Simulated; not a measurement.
# O, PBE: a self-consistent calculation at fixed positions

Program: an electronic-structure code (development build), plane waves with its own PAW datasets. The system is an isolated atom, molecule or cluster in a periodic box.

## Input

Lengths are in Å, energies in eV and positions fractional. Keys for the starting density, mixing and convergence are left out.

```yaml
crystal:
  lattice:
    - [7.363862, 0.0, 0.0]
    - [0.0, 7.6132, 0.0]
    - [0.0, 0.0, 5.483983]
  atoms:
    - { symbol: O, position: [0.508335, 0.523518, 0.816902] }
kpoints:
  mp_grid: { grid: [1, 1, 1], shift: [0.0, 0.0, 0.0] }
magnetization:
  spin_polarized: false
scf:
  occupations: { method: fermi_dirac }
  lower_state_search: "off"
hamiltonian:
  pseudopotentials: { kind: paw }
  xc: pbe
basis:
  ecutwfc: 420
```

## Result

- Free energy: -560.3290 eV per cell, -560.3290 eV per atom (its zero depends on the PAW datasets)
- Energy extrapolated to zero smearing: -560.1381 eV per cell
- Valence electrons: 6
- k-points at the start of the run: 1
- Spin: not polarised

Electrons near each atom are the smooth valence density's integral over a sphere (radii in Å: O 0.95). The spheres may overlap, only waves up to 11 Å⁻¹ are summed, and the values aren't ionic charges.

| Atom | Electrons |
|---|---|
| O 1 | 5.00 |

Long-wave Fourier components of the smooth valence density, as its integral over the cell times exp(-iG·r), in electrons:

| h k l | d, Å | Re | Im |
|---|---|---|---|
| 0 1 0 | 7.613 | -5.58 | 0.83 |
| 1 0 0 | 7.364 | -5.61 | 0.29 |
| 0 0 1 | 5.484 | 2.18 | 4.88 |
| 1 1 0 | 5.293 | 5.19 | -1.05 |
| 1 -1 0 | 5.293 | 5.28 | 0.51 |
| 0 1 1 | 4.450 | -2.72 | -4.25 |
| 0 1 -1 | 4.450 | -1.36 | 4.86 |
| 1 0 1 | 4.398 | -2.29 | -4.48 |
| 1 0 -1 | 4.398 | -1.81 | 4.69 |
| 1 1 1 | 3.808 | 2.77 | 3.87 |
| 1 1 -1 | 3.808 | 1.04 | -4.64 |
| 1 -1 1 | 3.808 | 1.52 | 4.51 |
| 1 -1 -1 | 3.808 | 2.34 | -4.14 |
| 0 2 0 | 3.807 | 4.55 | -1.38 |

This state isn't known to be the ground state.
